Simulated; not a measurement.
# Yb2Ir4, PBE: a self-consistent calculation at fixed positions

Program: an electronic-structure code (development build), plane waves with its own PAW datasets. The cell is a known structure type with other elements put in, then strained and with its atoms displaced. It was generated, and needn't be a real material.

## Input

Lengths are in Å, energies in eV and positions fractional. Keys for the starting density, mixing and convergence are left out.

```yaml
crystal:
  lattice:
    - [-2.320628, 3.528109, 3.631788]
    - [4.57193, 0.020464, -0.061689]
    - [2.353407, 3.779572, -3.85534]
  atoms:
    - { symbol: Yb, position: [0.810087, 0.651022, 0.684172] }
    - { symbol: Yb, position: [0.200724, 0.415718, 0.318317] }
    - { symbol: Ir, position: [0.231329, 0.242333, 0.868079] }
    - { symbol: Ir, position: [0.579566, 0.12866, 0.285191] }
    - { symbol: Ir, position: [0.780906, 0.800514, 0.058266] }
    - { symbol: Ir, position: [0.459156, 0.791724, 0.795614] }
kpoints:
  mp_grid: { grid: [4, 5, 4], shift: [0.0, 0.5, 0.0] }
magnetization:
  spin_polarized: false
scf:
  occupations: { method: fermi_dirac }
  lower_state_search: "off"
hamiltonian:
  pseudopotentials: { kind: paw }
  xc: pbe
basis:
  ecutwfc: 420
```

## Result

- Free energy: -75329.5194 eV per cell, -12554.9199 eV per atom (its zero depends on the PAW datasets)
- Energy extrapolated to zero smearing: -75329.3418 eV per cell
- Valence electrons: 116
- k-points at the start of the run: 42
- Spin: not polarised

Electrons near each atom are the smooth valence density's integral over a sphere (radii in Å: Yb 1.40, Ir 1.40). The spheres may overlap, only waves up to 11 Å⁻¹ are summed, and the values aren't ionic charges.

| Atom | Electrons |
|---|---|
| Yb 1 | 22.25 |
| Yb 2 | 22.04 |
| Ir 3 | 16.29 |
| Ir 4 | 15.84 |
| Ir 5 | 16.44 |
| Ir 6 | 16.75 |

Long-wave Fourier components of the smooth valence density, as its integral over the cell times exp(-iG·r), in electrons:

| h k l | d, Å | Re | Im |
|---|---|---|---|
| 0 0 1 | 5.368 | 6.73 | 5.26 |
| 1 0 0 | 5.048 | -7.59 | 2.55 |
| 1 -1 -1 | 3.938 | -2.42 | -11.5 |
| 0 1 1 | 3.887 | -15.3 | 4.23 |
| 1 -1 0 | 3.860 | 20.8 | 11.7 |
| 0 1 0 | 3.845 | -11.0 | 7.95 |
| 1 0 -1 | 3.707 | 7.43 | 0.61 |
| 1 0 1 | 3.648 | -13.1 | 1.80 |
| 1 -1 -2 | 2.760 | 33.5 | 2.32 |
| 0 1 2 | 2.730 | 37.1 | 1.34 |
| 0 1 -1 | 2.687 | 34.6 | 4.64 |
| 0 0 2 | 2.684 | -29.9 | 11.8 |
| 1 -1 1 | 2.681 | 25.3 | 15.1 |
| 2 -1 -1 | 2.660 | -23.0 | 0.83 |

This state isn't known to be the ground state.
